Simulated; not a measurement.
# Li4Be2Si2Br8, r2SCAN: a self-consistent calculation at fixed positions

Program: an electronic-structure code (development build), plane waves with its own PAW datasets. The cell is a known structure type with other elements put in, at an estimated volume, with no exact symmetry. It was generated, and needn't be a real material.

## Input

Lengths are in Å, energies in eV and positions fractional. Keys for the starting density, mixing and convergence are left out.

```yaml
crystal:
  lattice:
    - [6.19030423, -0.01320917, 0.29381654]
    - [-0.01397133, 6.57476467, -0.13761432]
    - [0.33813764, -0.17031646, 8.12538685]
  atoms:
    - { symbol: Li, position: [0.00339, 0.160374, 0.550967] }
    - { symbol: Li, position: [0.505488, 0.817522, 0.049782] }
    - { symbol: Li, position: [0.493214, 0.315528, 0.740374] }
    - { symbol: Li, position: [0.010678, 0.677121, 0.236732] }
    - { symbol: Be, position: [0.518809, 0.322017, 0.245862] }
    - { symbol: Be, position: [0.016493, 0.668257, 0.745885] }
    - { symbol: Si, position: [0.009506, 0.156942, 0.993546] }
    - { symbol: Si, position: [0.494568, 0.839533, 0.49785] }
    - { symbol: Br, position: [0.3459, 0.167322, 0.049596] }
    - { symbol: Br, position: [0.861272, 0.846725, 0.545411] }
    - { symbol: Br, position: [0.426993, 0.141342, 0.457357] }
    - { symbol: Br, position: [0.929406, 0.835694, 0.950404] }
    - { symbol: Br, position: [0.4093, 0.652761, 0.237879] }
    - { symbol: Br, position: [0.917648, 0.354863, 0.728217] }
    - { symbol: Br, position: [0.864185, 0.362154, 0.210406] }
    - { symbol: Br, position: [0.336568, 0.644788, 0.700912] }
kpoints:
  mp_grid: { grid: [3, 3, 3], shift: [0.0, 0.0, 0.0] }
magnetization:
  spin_polarized: false
scf:
  occupations: { method: fermi_dirac }
  lower_state_search: "off"
hamiltonian:
  pseudopotentials: { kind: paw }
  xc: r2scan
basis:
  ecutwfc: 500
```

## Result

- Free energy: -24625.4417 eV per cell, -1539.0901 eV per atom (its zero depends on the PAW datasets)
- Energy extrapolated to zero smearing: -24625.3353 eV per cell
- Valence electrons: 80
- k-points at the start of the run: 14
- Spin: not polarised

Electrons near each atom are the smooth valence density's integral over a sphere (radii in Å: Li 1.40, Be 1.31, Si 1.40, Br 1.40). The spheres may overlap, only waves up to 11 Å⁻¹ are summed, and the values aren't ionic charges.

| Atom | Electrons |
|---|---|
| Li 1 | 3.55 |
| Li 2 | 3.25 |
| Li 3 | 2.63 |
| Li 4 | 2.82 |
| Be 5 | 2.19 |
| Be 6 | 2.68 |
| Si 7 | 3.90 |
| Si 8 | 3.96 |
| Br 9 | 6.37 |
| Br 10 | 6.30 |
| Br 11 | 6.47 |
| Br 12 | 6.46 |
| Br 13 | 6.35 |
| Br 14 | 6.36 |
| Br 15 | 6.35 |
| Br 16 | 6.41 |

Long-wave Fourier components of the smooth valence density, as its integral over the cell times exp(-iG·r), in electrons:

| h k l | d, Å | Re | Im |
|---|---|---|---|
| 0 0 1 | 8.095 | -0.81 | 0.11 |
| 0 1 0 | 6.570 | 0.82 | 0.65 |
| 1 0 0 | 6.173 | 1.53 | -1.72 |
| 0 1 -1 | 5.209 | -0.04 | -2.12 |
| 1 0 1 | 5.133 | 4.03 | 5.18 |
| 0 1 1 | 5.001 | -1.68 | -1.50 |
| 1 0 -1 | 4.711 | 4.76 | -8.09 |
| 1 -1 0 | 4.502 | -0.94 | 1.00 |
| 1 1 0 | 4.495 | -0.34 | -0.92 |
| 1 -1 1 | 4.100 | -0.32 | -0.09 |
| 0 0 2 | 4.048 | -0.20 | -9.54 |
| 1 1 1 | 3.992 | -3.42 | 0.47 |
| 1 1 -1 | 3.871 | 4.02 | -4.19 |
| 1 -1 -1 | 3.787 | 4.33 | -4.53 |

This state isn't known to be the ground state.
